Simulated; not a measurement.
# SiB3Tm2, PBE: a self-consistent calculation at fixed positions

Program: an electronic-structure code (development build), plane waves with its own PAW datasets. The cell is a crystal's, with a point defect. It was generated, and needn't be a real material.

## Input

Lengths are in Å, energies in eV and positions fractional. Keys for the starting density, mixing and convergence are left out.

```yaml
crystal:
  lattice:
    - [1.78455, 2.962412, -3.952338]
    - [-1.642474, 2.915858, 0.026703]
    - [1.702881, 2.986207, 3.934756]
  atoms:
    - { symbol: Si, position: [0.416695, 0.336612, 0.907088] }
    - { symbol: B, position: [0.924703, 0.346871, 0.396964] }
    - { symbol: B, position: [0.08975, 0.680969, 0.591509] }
    - { symbol: B, position: [0.589814, 0.656117, 0.069355] }
    - { symbol: Tm, position: [0.001131, 0.961375, 0.005119] }
    - { symbol: Tm, position: [0.510185, 0.976505, 0.519749] }
kpoints:
  mp_grid: { grid: [4, 6, 4], shift: [0.5, 0.0, 0.5] }
magnetization:
  spin_polarized: false
scf:
  occupations: { method: fermi_dirac }
  lower_state_search: "off"
hamiltonian:
  pseudopotentials: { kind: paw }
  xc: pbe
basis:
  ecutwfc: 420
```

## Result

- Free energy: -26928.2568 eV per cell, -4488.0428 eV per atom (its zero depends on the PAW datasets)
- Energy extrapolated to zero smearing: -26927.9064 eV per cell
- Valence electrons: 59
- k-points at the start of the run: 48
- Spin: not polarised

Electrons near each atom are the smooth valence density's integral over a sphere (radii in Å: Si 1.40, B 1.15, Tm 1.40). The spheres may overlap, only waves up to 11 Å⁻¹ are summed, and the values aren't ionic charges.

| Atom | Electrons |
|---|---|
| Si 1 | 4.37 |
| B 2 | 2.74 |
| B 3 | 2.94 |
| B 4 | 3.09 |
| Tm 5 | 21.05 |
| Tm 6 | 21.06 |

Long-wave Fourier components of the smooth valence density, as its integral over the cell times exp(-iG·r), in electrons:

| h k l | d, Å | Re | Im |
|---|---|---|---|
| 1 0 0 | 4.788 | -0.12 | 0.88 |
| 0 0 1 | 4.719 | 0.58 | 2.07 |
| 1 0 -1 | 3.943 | 28.3 | 2.27 |
| 0 1 1 | 3.098 | -0.85 | 3.22 |
| 1 1 0 | 3.062 | -0.33 | 2.13 |
| 1 0 1 | 2.979 | 28.6 | -3.31 |
| 1 1 1 | 2.944 | 28.1 | 2.27 |
| 0 1 0 | 2.891 | 27.6 | 6.41 |
| 2 0 -1 | 2.418 | -0.45 | 0.11 |
| 2 0 0 | 2.394 | 28.5 | -2.49 |
| 1 0 -2 | 2.392 | 0.30 | -1.82 |
| 0 1 2 | 2.366 | 28.2 | 1.56 |
| 0 0 2 | 2.360 | 27.6 | -4.41 |
| 1 -1 -1 | 2.355 | 27.8 | -3.70 |

This state isn't known to be the ground state.
